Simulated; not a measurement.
# RuSnF6, PBE: a self-consistent calculation at fixed positions

Program: an electronic-structure code (development build), plane waves with its own PAW datasets. The cell is a known structure type with other elements put in, then strained and with its atoms displaced. It was generated, and needn't be a real material.

## Input

Lengths are in Å, energies in eV and positions fractional. Keys for the starting density, mixing and convergence are left out.

```yaml
crystal:
  lattice:
    - [2.667747, 4.465428, -0.018532]
    - [-2.555558, 4.400656, 0.039956]
    - [-2.645036, 1.456305, 4.684062]
  atoms:
    - { symbol: Ru, position: [0.478879, 0.084257, 0.465871] }
    - { symbol: Sn, position: [0.971239, 0.018303, 0.992146] }
    - { symbol: F, position: [0.454044, 0.504967, 0.293959] }
    - { symbol: F, position: [0.007923, 0.161625, 0.226249] }
    - { symbol: F, position: [0.804662, 0.799488, 0.228808] }
    - { symbol: F, position: [0.592332, 0.459978, 0.713831] }
    - { symbol: F, position: [0.002218, 0.775447, 0.787757] }
    - { symbol: F, position: [0.246354, 0.164651, 0.750773] }
kpoints:
  mp_grid: { grid: [4, 5, 4], shift: [0.5, 0.5, 0.5] }
magnetization:
  spin_polarized: false
scf:
  occupations: { method: fermi_dirac }
  lower_state_search: "off"
hamiltonian:
  pseudopotentials: { kind: paw }
  xc: pbe
basis:
  ecutwfc: 420
```

## Result

- Free energy: -16748.3165 eV per cell, -2093.5396 eV per atom (its zero depends on the PAW datasets)
- Energy extrapolated to zero smearing: -16748.2045 eV per cell
- Valence electrons: 72
- k-points at the start of the run: 40
- Spin: not polarised

Electrons near each atom are the smooth valence density's integral over a sphere (radii in Å: Ru 1.40, Sn 1.40, F 0.96). The spheres may overlap, only waves up to 11 Å⁻¹ are summed, and the values aren't ionic charges.

| Atom | Electrons |
|---|---|
| Ru 1 | 14.92 |
| Sn 2 | 13.24 |
| F 3 | 6.77 |
| F 4 | 6.78 |
| F 5 | 6.78 |
| F 6 | 6.74 |
| F 7 | 6.68 |
| F 8 | 6.69 |

Long-wave Fourier components of the smooth valence density, as its integral over the cell times exp(-iG·r), in electrons:

| h k l | d, Å | Re | Im |
|---|---|---|---|
| 0 0 1 | 4.650 | -1.63 | -2.05 |
| 1 0 0 | 4.303 | 1.48 | 1.11 |
| 0 1 1 | 4.267 | 4.32 | 3.91 |
| 1 1 0 | 4.218 | 4.64 | 6.04 |
| 1 0 -1 | 3.840 | 19.4 | 2.07 |
| 1 1 1 | 3.750 | 16.6 | -2.12 |
| 0 1 0 | 3.715 | 16.0 | -6.61 |
| 0 1 2 | 2.775 | 14.8 | -1.98 |
| 1 0 1 | 2.745 | 25.7 | 3.86 |
| 1 1 -1 | 2.734 | 12.9 | -2.08 |
| 1 -1 -1 | 2.611 | -2.59 | 9.27 |
| 2 1 0 | 2.600 | 3.94 | 2.77 |
| 1 2 1 | 2.544 | 1.28 | -8.46 |
| 1 0 -2 | 2.397 | -6.73 | 2.66 |

This state isn't known to be the ground state.
